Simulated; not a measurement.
# Ho2Ag2Sn2, r2SCAN: a self-consistent calculation at fixed positions

Program: an electronic-structure code (development build), plane waves with its own PAW datasets. The cell is strained, with displaced atoms. It was generated, and needn't be a real material.

## Input

Lengths are in Å, energies in eV and positions fractional. Keys for the starting density, mixing and convergence are left out.

```yaml
crystal:
  lattice:
    - [2.345019, 3.993516, 0.051012]
    - [-2.475324, 4.068748, 0.049424]
    - [0.002486, 0.090815, 7.337468]
  atoms:
    - { symbol: Ho, position: [0.02909, 0.987973, 0.025468] }
    - { symbol: Ho, position: [0.116324, 0.913201, 0.526403] }
    - { symbol: Ag, position: [0.277479, 0.346822, 0.70476] }
    - { symbol: Ag, position: [0.665721, 0.672368, 0.190166] }
    - { symbol: Sn, position: [0.379311, 0.308831, 0.264813] }
    - { symbol: Sn, position: [0.679337, 0.686337, 0.803597] }
kpoints:
  mp_grid: { grid: [5, 4, 3], shift: [0.5, 0.5, 0.5] }
magnetization:
  spin_polarized: false
scf:
  occupations: { method: cold, width: 0.0167 }
hamiltonian:
  pseudopotentials: { kind: paw }
  xc: r2scan
basis:
  ecutwfc: 500
```

## Result

- Free energy: -49943.1341 eV per cell, -8323.8557 eV per atom (its zero depends on the PAW datasets)
- Energy extrapolated to zero smearing: -49943.1334 eV per cell
- Valence electrons: 108
- k-points at the start of the run: 30
- Spin: not polarised

Electrons near each atom are the smooth valence density's integral over a sphere (radii in Å: Ho 1.40, Ag 1.40, Sn 1.40). The spheres may overlap, only waves up to 11 Å⁻¹ are summed, and the values aren't ionic charges.

| Atom | Electrons |
|---|---|
| Ho 1 | 18.93 |
| Ho 2 | 18.90 |
| Ag 3 | 18.24 |
| Ag 4 | 18.27 |
| Sn 5 | 12.40 |
| Sn 6 | 12.46 |

Long-wave Fourier components of the smooth valence density, as its integral over the cell times exp(-iG·r), in electrons:

| h k l | d, Å | Re | Im |
|---|---|---|---|
| 0 0 1 | 7.336 | 4.55 | -0.02 |
| 0 1 0 | 4.195 | 6.41 | 10.5 |
| 1 0 0 | 4.079 | 5.71 | -13.4 |
| 1 1 0 | 4.029 | 2.42 | -5.07 |
| 0 0 2 | 3.668 | -10.5 | -19.6 |
| 0 1 1 | 3.660 | 5.82 | 3.09 |
| 0 1 -1 | 3.623 | -3.58 | 6.97 |
| 1 0 1 | 3.586 | 12.4 | 25.9 |
| 1 1 1 | 3.569 | -6.65 | -14.2 |
| 1 0 -1 | 3.544 | -10.6 | 12.2 |
| 1 1 -1 | 3.495 | 3.81 | -4.13 |
| 0 1 2 | 2.777 | 38.6 | 6.70 |
| 1 1 2 | 2.746 | 40.7 | -8.57 |
| 1 0 2 | 2.746 | 28.7 | -13.0 |

This state isn't known to be the ground state.
